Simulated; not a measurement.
# NbIr, HSE06: a self-consistent calculation at fixed positions

Program: an electronic-structure code (development build), plane waves with its own PAW datasets. The cell is a known structure type with other elements put in, at an estimated volume. It was generated, and needn't be a real material.

## Input

Lengths are in Å, energies in eV and positions fractional. Keys for the starting density, mixing and convergence are left out.

```yaml
crystal:
  lattice:
    - [3.086794, 0.0, 0.0]
    - [0.0, 3.086794, 0.0]
    - [0.0, 0.0, 3.086794]
  atoms:
    - { symbol: Nb, position: [0.0, 0.0, 0.0], spin: 1.0 }
    - { symbol: Ir, position: [0.5, 0.5, 0.5], spin: 1.0 }
kpoints:
  mp_grid: { grid: [6, 6, 6], shift: [0, 0, 0] }
magnetization:
  spin_polarized: true
scf:
  occupations: { method: fermi_dirac }
hamiltonian:
  pseudopotentials: { kind: paw }
  xc: hse06
basis:
  ecutwfc: 420
```

## Result

- Free energy: -16491.4609 eV per cell, -8245.7305 eV per atom (its zero depends on the PAW datasets)
- Energy extrapolated to zero smearing: -16491.4277 eV per cell
- Valence electrons: 30
- k-points at the start of the run: 20
- Spin: collinear
- Total spin moment of the cell: about 0.2 μB

Electrons near each atom are the smooth valence density's integral over a sphere (radii in Å: Nb 1.40, Ir 1.40). The spheres may overlap, only waves up to 11 Å⁻¹ are summed, and the values aren't ionic charges. The spin moments are the program's own, from other spheres that don't overlap.

| Atom | Electrons | Spin moment, μB |
|---|---|---|
| Nb 1 | 11.70 | 0.07 |
| Ir 2 | 16.44 | 0.06 |

Long-wave Fourier components of the smooth valence density, as the integral over the cell of the density times exp(-iG·r), in electrons:

| h k l | d, Å | Re | Im |
|---|---|---|---|
| 0 0 1 | 3.087 | -3.30 | 0.00 |
| 0 1 0 | 3.087 | -3.30 | 0.00 |
| 1 0 0 | 3.087 | -3.30 | 0.00 |
| 0 1 1 | 2.183 | 10.9 | 0.00 |
| 0 1 -1 | 2.183 | 10.9 | 0.00 |
| 1 0 1 | 2.183 | 10.9 | 0.00 |
| 1 0 -1 | 2.183 | 10.9 | 0.00 |
| 1 1 0 | 2.183 | 10.9 | 0.00 |
| 1 -1 0 | 2.183 | 10.9 | 0.00 |
| 1 1 1 | 1.782 | -1.53 | 0.00 |
| 1 1 -1 | 1.782 | -1.53 | 0.00 |
| 1 -1 1 | 1.782 | -1.53 | 0.00 |
| 1 -1 -1 | 1.782 | -1.53 | 0.00 |
| 0 0 2 | 1.543 | 5.06 | 0.00 |

This state isn't known to be the ground state.
